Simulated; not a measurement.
# Li2CdSiTe4, a composed functional: a self-consistent calculation at fixed positions

Program: an electronic-structure code (development build), plane waves with its own PAW datasets. The cell is a known structure type with other elements put in, at an estimated volume. It was generated, and needn't be a real material.

## Input

Lengths are in Å, energies in eV and positions fractional. Keys for the starting density, mixing and convergence are left out.

```yaml
crystal:
  lattice:
    - [-3.51316, 3.51316, 4.204451]
    - [3.51316, -3.51316, 4.204451]
    - [3.51316, 3.51316, -4.204451]
  atoms:
    - { symbol: Li, position: [0.75, 0.25, 0.5] }
    - { symbol: Li, position: [0.25, 0.75, 0.5] }
    - { symbol: Cd, position: [0.5, 0.5, 0.0] }
    - { symbol: Si, position: [0.0, 0.0, 0.0] }
    - { symbol: Te, position: [0.34781, 0.34781, 0.38182] }
    - { symbol: Te, position: [0.65219, 0.03401, 0.0] }
    - { symbol: Te, position: [0.96599, 0.96599, 0.61818] }
    - { symbol: Te, position: [0.03401, 0.65219, 0.0] }
kpoints:
  mp_grid: { grid: [4, 4, 4], shift: [0.0, 0.0, 0.0] }
magnetization:
  spin_polarized: false
scf:
  occupations: { method: fermi_dirac, width: 0.1495 }
  lower_state_search: "off"
hamiltonian:
  pseudopotentials: { kind: paw }
  xc: { exchange: { rpw86: 0.63, b88: 0.37 }, correlation: pbesol }
basis:
  ecutwfc: 420
```

## Result

- Free energy: -37481.8494 eV per cell, -4685.2312 eV per atom (its zero depends on the PAW datasets)
- Energy extrapolated to zero smearing: -37481.7832 eV per cell
- Valence electrons: 94
- k-points at the start of the run: 13
- Spin: not polarised

Electrons near each atom are the smooth valence density's integral over a sphere (radii in Å: Li 1.40, Cd 1.40, Si 1.40, Te 1.40). The spheres may overlap, only waves up to 11 Å⁻¹ are summed, and the values aren't ionic charges.

| Atom | Electrons |
|---|---|
| Li 1 | 2.81 |
| Li 2 | 2.81 |
| Cd 3 | 18.48 |
| Si 4 | 4.19 |
| Te 5 | 14.32 |
| Te 6 | 14.32 |
| Te 7 | 14.32 |
| Te 8 | 14.32 |

Long-wave Fourier components of the smooth valence density, as its integral over the cell times exp(-iG·r), in electrons:

| h k l | d, Å | Re | Im |
|---|---|---|---|
| 0 1 0 | 5.392 | -4.05 | 0.00 |
| 0 1 -1 | 5.392 | -4.05 | 0.00 |
| 1 0 0 | 5.392 | -4.05 | 0.00 |
| 1 0 -1 | 5.392 | -4.05 | 0.00 |
| 0 0 1 | 4.968 | 21.5 | 0.00 |
| 1 -1 0 | 4.968 | 21.5 | 0.00 |
| 1 1 -1 | 4.205 | -4.99 | 0.00 |
| 1 -1 1 | 3.513 | -11.2 | 0.00 |
| 1 -1 -1 | 3.513 | -11.2 | 0.00 |
| 0 2 -1 | 3.209 | 17.1 | -32.0 |
| 1 1 0 | 3.209 | 17.1 | 32.0 |
| 1 1 -2 | 3.209 | 17.1 | 32.0 |
| 2 0 -1 | 3.209 | 17.1 | -32.0 |
| 0 1 -2 | 2.943 | -17.7 | 19.6 |

This state isn't known to be the ground state.
